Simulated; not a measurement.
# Se2SmCs, r2SCANh: a self-consistent calculation at fixed positions

Program: an electronic-structure code (development build), plane waves with its own PAW datasets. The cell is a known structure type with other elements put in, then strained and with its atoms displaced. It was generated, and needn't be a real material.

## Input

Lengths are in Å, energies in eV and positions fractional. Keys for the starting density, mixing and convergence are left out.

```yaml
crystal:
  lattice:
    - [2.233634, 3.853117, 0.081921]
    - [-2.207741, 3.838168, 0.112709]
    - [-0.065333, -2.35681, 7.865089]
  atoms:
    - { symbol: Se, position: [0.277245, 0.132383, 0.667724] }
    - { symbol: Se, position: [0.778333, 0.667973, 0.298316] }
    - { symbol: Sm, position: [0.548571, 0.516691, 0.522417], spin: 5.0 }
    - { symbol: Cs, position: [0.088898, 0.935058, 0.997594] }
kpoints:
  mp_grid: { grid: [5, 5, 3], shift: [0, 0, 0] }
magnetization:
  spin_polarized: true
scf:
  occupations: { method: fermi_dirac, width: 0.0688 }
hamiltonian:
  pseudopotentials: { kind: paw }
  xc: r2scanh
basis:
  ecutwfc: 500
```

## Result

- Free energy: -24905.5084 eV per cell, -6226.3771 eV per atom (its zero depends on the PAW datasets)
- Energy extrapolated to zero smearing: -24905.5083 eV per cell
- Valence electrons: 57
- k-points at the start of the run: 38
- Spin: collinear
- Total spin moment of the cell: about 5.0 μB

Electrons near each atom are the smooth valence density's integral over a sphere (radii in Å: Se 1.40, Sm 1.40, Cs 1.40). The spheres may overlap, only waves up to 11 Å⁻¹ are summed, and the values aren't ionic charges. The spin moments are the program's own, from other spheres that don't overlap.

| Atom | Electrons | Spin moment, μB |
|---|---|---|
| Se 1 | 15.28 | -0.06 |
| Se 2 | 15.12 | -0.09 |
| Sm 3 | 13.69 | 5.07 |
| Cs 4 | 6.71 | -0.01 |

Long-wave Fourier components of the smooth valence density, as its integral over the cell times exp(-iG·r), in electrons:

| h k l | d, Å | Re | Im |
|---|---|---|---|
| 0 0 1 | 7.922 | -18.7 | 0.74 |
| 0 0 2 | 3.961 | -2.20 | -6.52 |
| 1 0 0 | 3.815 | -6.12 | 0.77 |
| 0 1 0 | 3.807 | -3.98 | 4.53 |
| 1 1 -1 | 3.762 | 1.20 | 4.57 |
| 1 1 0 | 3.712 | -8.56 | -15.6 |
| 1 0 -1 | 3.654 | -8.25 | 2.35 |
| 0 1 -1 | 3.608 | -6.43 | -9.76 |
| 0 1 1 | 3.278 | 27.2 | 12.7 |
| 1 0 1 | 3.255 | 32.5 | -7.24 |
| 1 1 -2 | 3.153 | 28.9 | 2.33 |
| 1 1 1 | 3.066 | 5.04 | 10.2 |
| 1 0 -2 | 2.976 | 8.62 | -7.44 |
| 0 1 -2 | 2.930 | 7.13 | 5.25 |

This state isn't known to be the ground state. A hybrid can settle in a wrong state on a partly filled d or f shell, so these values are doubtful.
